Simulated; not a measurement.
# LiGeIn, r2SCAN: a self-consistent calculation at fixed positions

Program: an electronic-structure code (development build), plane waves with its own PAW datasets. The cell is a known structure type with other elements put in, then strained and with its atoms displaced. It was generated, and needn't be a real material.

## Input

Lengths are in Å, energies in eV and positions fractional. Keys for the starting density, mixing and convergence are left out.

```yaml
crystal:
  lattice:
    - [0.024281, 3.063227, 3.334259]
    - [3.393986, -0.116678, 3.475218]
    - [3.210052, 3.020252, 0.067256]
  atoms:
    - { symbol: Li, position: [0.498975, 0.490024, 0.51146] }
    - { symbol: Ge, position: [0.028449, 0.972733, 0.002742] }
    - { symbol: In, position: [0.22767, 0.232606, 0.258207] }
kpoints:
  mp_grid: { grid: [5, 5, 5], shift: [0.5, 0.0, 0.0] }
magnetization:
  spin_polarized: false
scf:
  occupations: { method: fermi_dirac }
  lower_state_search: "off"
hamiltonian:
  pseudopotentials: { kind: paw }
  xc: r2scan
basis:
  ecutwfc: 500
```

## Result

- Free energy: -10120.2222 eV per cell, -3373.4074 eV per atom (its zero depends on the PAW datasets)
- Energy extrapolated to zero smearing: -10120.2149 eV per cell
- Valence electrons: 30
- k-points at the start of the run: 63
- Spin: not polarised

Electrons near each atom are the smooth valence density's integral over a sphere (radii in Å: Li 1.40, Ge 1.40, In 1.40). The spheres may overlap, only waves up to 11 Å⁻¹ are summed, and the values aren't ionic charges.

| Atom | Electrons |
|---|---|
| Li 1 | 2.55 |
| Ge 2 | 12.80 |
| In 3 | 11.52 |

Long-wave Fourier components of the smooth valence density, as the integral over the cell of the density times exp(-iG·r), in electrons:

| h k l | d, Å | Re | Im |
|---|---|---|---|
| 0 1 0 | 3.917 | 9.86 | -7.40 |
| 1 1 1 | 3.728 | 7.08 | 8.49 |
| 1 0 0 | 3.708 | 9.85 | -10.7 |
| 0 0 1 | 3.638 | 8.29 | -8.78 |
| 1 1 0 | 3.366 | 4.16 | -1.98 |
| 0 1 1 | 3.282 | 3.79 | 1.07 |
| 1 0 1 | 3.097 | 3.70 | -2.74 |
| 1 2 1 | 2.426 | 15.7 | 3.16 |
| 1 -1 0 | 2.309 | 14.9 | -2.68 |
| 0 1 -1 | 2.303 | 15.1 | 2.64 |
| 1 0 -1 | 2.281 | 15.0 | -0.08 |
| 2 1 1 | 2.256 | 14.6 | 0.26 |
| 1 1 2 | 2.199 | 14.6 | 0.34 |
| 1 2 0 | 2.066 | 4.07 | 5.59 |

This state isn't known to be the ground state.
